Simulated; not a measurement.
# Se8Al4Li4, PBE: a self-consistent calculation at fixed positions

Program: an electronic-structure code (development build), plane waves with its own PAW datasets. The cell matches entry 4321118 of the Crystallography Open Database, at 0.985 times its volume per atom.

## Input

Lengths are in Å, energies in eV and positions fractional. Keys for the starting density, mixing and convergence are left out.

```yaml
crystal:
  lattice:
    - [6.787264, 0.0, 0.0]
    - [0.0, 8.222749, 0.0]
    - [0.0, 0.0, 6.489623]
  atoms:
    - { symbol: Se, position: [0.0637, 0.1152, 0.6337] }
    - { symbol: Se, position: [0.9363, 0.8848, 0.1337] }
    - { symbol: Se, position: [0.4363, 0.6152, 0.1337] }
    - { symbol: Se, position: [0.5637, 0.3848, 0.6337] }
    - { symbol: Se, position: [0.406, 0.1371, 0.1131] }
    - { symbol: Se, position: [0.594, 0.8629, 0.6131] }
    - { symbol: Se, position: [0.094, 0.6371, 0.6131] }
    - { symbol: Se, position: [0.906, 0.3629, 0.1131] }
    - { symbol: Al, position: [0.0735, 0.1256, 0.0] }
    - { symbol: Al, position: [0.9265, 0.8744, 0.5] }
    - { symbol: Al, position: [0.4265, 0.6256, 0.5] }
    - { symbol: Al, position: [0.5735, 0.3744, 0.0] }
    - { symbol: Li, position: [0.0849, 0.6188, 0.003] }
    - { symbol: Li, position: [0.9151, 0.3812, 0.503] }
    - { symbol: Li, position: [0.4151, 0.1188, 0.503] }
    - { symbol: Li, position: [0.5849, 0.8812, 0.003] }
kpoints:
  mp_grid: { grid: [3, 3, 3], shift: [0.5, 0.0, 0.0] }
magnetization:
  spin_polarized: false
scf:
  occupations: { method: fermi_dirac }
  lower_state_search: "off"
hamiltonian:
  pseudopotentials: { kind: paw }
  xc: pbe
basis:
  ecutwfc: 420
```

## Result

- Free energy: -46738.7449 eV per cell, -2921.1716 eV per atom (its zero depends on the PAW datasets)
- Energy extrapolated to zero smearing: -46738.7449 eV per cell
- Valence electrons: 152
- k-points at the start of the run: 8
- Spin: not polarised

Electrons near each atom are the smooth valence density's integral over a sphere (radii in Å: Se 1.40, Al 1.40, Li 1.40). The spheres may overlap, only waves up to 11 Å⁻¹ are summed, and the values aren't ionic charges.

| Atom | Electrons |
|---|---|
| Se 1 | 15.22 |
| Se 2 | 15.22 |
| Se 3 | 15.22 |
| Se 4 | 15.22 |
| Se 5 | 15.20 |
| Se 6 | 15.20 |
| Se 7 | 15.20 |
| Se 8 | 15.20 |
| Al 9 | 2.32 |
| Al 10 | 2.32 |
| Al 11 | 2.32 |
| Al 12 | 2.32 |
| Li 13 | 2.80 |
| Li 14 | 2.80 |
| Li 15 | 2.80 |
| Li 16 | 2.80 |

Long-wave Fourier components of the smooth valence density, as its integral over the cell times exp(-iG·r), in electrons:

| h k l | d, Å | Re | Im |
|---|---|---|---|
| 1 1 0 | 5.234 | 6.41 | 0.00 |
| 1 -1 0 | 5.234 | 6.41 | 0.00 |
| 0 1 1 | 5.094 | 0.00 | -5.43 |
| 0 1 -1 | 5.094 | 0.00 | -5.43 |
| 0 2 0 | 4.111 | -0.83 | 0.00 |
| 1 1 1 | 4.074 | -0.84 | -2.29 |
| 1 1 -1 | 4.074 | 0.84 | -2.29 |
| 1 -1 1 | 4.074 | -0.84 | -2.29 |
| 1 -1 -1 | 4.074 | 0.84 | -2.29 |
| 1 2 0 | 3.517 | -50.6 | 0.00 |
| 1 -2 0 | 3.517 | 50.6 | 0.00 |
| 2 0 0 | 3.394 | 56.2 | 0.00 |
| 0 0 2 | 3.245 | 11.9 | -91.5 |
| 2 1 0 | 3.137 | 13.8 | 0.00 |

This state isn't known to be the ground state.
